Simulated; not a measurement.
# Hf2Co4, a composed functional: a self-consistent calculation at fixed positions

Program: an electronic-structure code (development build), plane waves with its own PAW datasets. The cell matches entry 1524140 of the Crystallography Open Database, at 1.048 times its volume per atom.

## Input

Lengths are in Å, energies in eV and positions fractional. Keys for the starting density, mixing and convergence are left out.

```yaml
crystal:
  lattice:
    - [0.0, 3.50363777, 3.50363777]
    - [3.50363777, 0.0, 3.50363777]
    - [3.50363777, 3.50363777, 0.0]
  atoms:
    - { symbol: Hf, position: [0.0, 0.0, 0.0] }
    - { symbol: Hf, position: [0.25, 0.25, 0.25] }
    - { symbol: Co, position: [0.625, 0.625, 0.625] }
    - { symbol: Co, position: [0.125, 0.625, 0.625] }
    - { symbol: Co, position: [0.625, 0.625, 0.125] }
    - { symbol: Co, position: [0.625, 0.125, 0.625] }
kpoints:
  mp_grid: { grid: [5, 5, 5], shift: [0.0, 0.0, 0.0] }
magnetization:
  spin_polarized: false
scf:
  occupations: { method: fermi_dirac }
  lower_state_search: "off"
hamiltonian:
  pseudopotentials: { kind: paw }
  xc: { exchange: rpbe, correlation: none }
basis:
  ecutwfc: 420
```

## Result

- Free energy: -51618.5602 eV per cell, -8603.0934 eV per atom (its zero depends on the PAW datasets)
- Energy extrapolated to zero smearing: -51618.4082 eV per cell
- Valence electrons: 120
- k-points at the start of the run: 10
- Spin: not polarised

Electrons near each atom are the smooth valence density's integral over a sphere (radii in Å: Hf 1.40, Co 1.39). The spheres may overlap, only waves up to 11 Å⁻¹ are summed, and the values aren't ionic charges.

| Atom | Electrons |
|---|---|
| Hf 1 | 23.88 |
| Hf 2 | 23.88 |
| Co 3 | 16.97 |
| Co 4 | 16.97 |
| Co 5 | 16.97 |
| Co 6 | 16.97 |

Long-wave Fourier components of the smooth valence density, as its integral over the cell times exp(-iG·r), in electrons:

| h k l | d, Å | Re | Im |
|---|---|---|---|
| 0 0 1 | 4.046 | 0.19 | -0.19 |
| 0 1 0 | 4.046 | 0.19 | -0.19 |
| 1 0 0 | 4.046 | 0.19 | -0.19 |
| 1 1 1 | 4.046 | 0.19 | 0.19 |
| 0 1 -1 | 2.477 | 30.0 | 0.00 |
| 1 0 -1 | 2.477 | 30.0 | 0.00 |
| 1 1 2 | 2.477 | 30.0 | 0.00 |
| 1 2 1 | 2.477 | 30.0 | 0.00 |
| 1 -1 0 | 2.477 | 30.0 | 0.00 |
| 2 1 1 | 2.477 | 30.0 | 0.00 |
| 0 1 2 | 2.113 | 27.0 | 27.0 |
| 0 2 1 | 2.113 | 27.0 | 27.0 |
| 1 0 2 | 2.113 | 27.0 | 27.0 |
| 1 1 -1 | 2.113 | 27.0 | -27.0 |

This state isn't known to be the ground state.
